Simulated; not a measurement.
# B7P8, r2SCAN: a self-consistent calculation at fixed positions

Program: an electronic-structure code (development build), plane waves with its own PAW datasets. The cell is a crystal's, with a point defect. It was generated, and needn't be a real material.

## Input

Lengths are in Å, energies in eV and positions fractional. Keys for the starting density, mixing and convergence are left out.

```yaml
crystal:
  lattice:
    - [0.0, 4.54399875, 4.54399875]
    - [4.54399875, 0.0, 4.54399875]
    - [4.54399875, 4.54399875, 0.0]
  atoms:
    - { symbol: B, position: [0.0, 0.0, 0.5] }
    - { symbol: B, position: [0.0, 0.5, 0.0] }
    - { symbol: B, position: [0.0, 0.5, 0.5] }
    - { symbol: B, position: [0.5, 0.0, 0.0] }
    - { symbol: B, position: [0.5, 0.0, 0.5] }
    - { symbol: B, position: [0.5, 0.5, 0.0] }
    - { symbol: B, position: [0.5, 0.5, 0.5] }
    - { symbol: P, position: [0.126878591, 0.126878591, 0.126878591], spin: 0.5 }
    - { symbol: P, position: [0.126878591, 0.126878591, 0.619364226], spin: 0.5 }
    - { symbol: P, position: [0.126878591, 0.619364226, 0.126878591], spin: 0.5 }
    - { symbol: P, position: [0.125, 0.625, 0.625] }
    - { symbol: P, position: [0.619364226, 0.126878591, 0.126878591], spin: 0.5 }
    - { symbol: P, position: [0.625, 0.125, 0.625] }
    - { symbol: P, position: [0.625, 0.625, 0.125] }
    - { symbol: P, position: [0.625, 0.625, 0.625] }
kpoints:
  mp_grid: { grid: [4, 4, 4], shift: [0.0, 0.0, 0.0] }
magnetization:
  spin_polarized: true
scf:
  occupations: { method: fermi_dirac, width: 0.0422 }
hamiltonian:
  pseudopotentials: { kind: paw }
  xc: r2scan
basis:
  ecutwfc: 500
total_charge: -1
```

## Result

- Free energy: -7164.0554 eV per cell, -477.6037 eV per atom (its zero depends on the PAW datasets)
- Energy extrapolated to zero smearing: -7164.0457 eV per cell
- Valence electrons: 62
- k-points at the start of the run: 8
- Spin: collinear
- Total spin moment of the cell: about 0.2 μB

Electrons near each atom are the smooth valence density's integral over a sphere (radii in Å: B 1.15, P 1.39). The spheres may overlap, only waves up to 11 Å⁻¹ are summed, and the values aren't ionic charges. The spin moments are the program's own, from other spheres that don't overlap.

| Atom | Electrons | Spin moment, μB |
|---|---|---|
| B 1 | 3.32 | 0.00 |
| B 2 | 3.32 | 0.00 |
| B 3 | 3.32 | 0.00 |
| B 4 | 3.32 | 0.00 |
| B 5 | 3.32 | 0.00 |
| B 6 | 3.32 | 0.00 |
| B 7 | 3.32 | 0.00 |
| P 8 | 5.00 | 0.02 |
| P 9 | 5.00 | 0.02 |
| P 10 | 5.00 | 0.02 |
| P 11 | 5.24 | 0.00 |
| P 12 | 5.00 | 0.02 |
| P 13 | 5.24 | 0.00 |
| P 14 | 5.24 | 0.00 |
| P 15 | 5.24 | 0.00 |

Long-wave Fourier components of the smooth valence density, as its integral over the cell times exp(-iG·r), in electrons:

| h k l | d, Å | Re | Im |
|---|---|---|---|
| 0 0 1 | 5.247 | -2.31 | -0.27 |
| 0 1 0 | 5.247 | -2.31 | -0.27 |
| 1 0 0 | 5.247 | -2.31 | -0.27 |
| 1 1 1 | 5.247 | -2.31 | 0.27 |
| 0 1 1 | 4.544 | -2.38 | 0.00 |
| 1 0 1 | 4.544 | -2.38 | 0.00 |
| 1 1 0 | 4.544 | -2.38 | 0.00 |
| 1 2 1 | 3.213 | -1.43 | 0.00 |
| 2 1 1 | 3.213 | -1.43 | 0.00 |
| 0 1 -1 | 3.213 | -1.43 | 0.00 |
| 1 0 -1 | 3.213 | -1.43 | 0.00 |
| 1 1 2 | 3.213 | -1.43 | 0.00 |
| 1 -1 0 | 3.213 | -1.43 | 0.00 |
| 1 1 -1 | 2.740 | -1.22 | -0.10 |

This state isn't known to be the ground state.
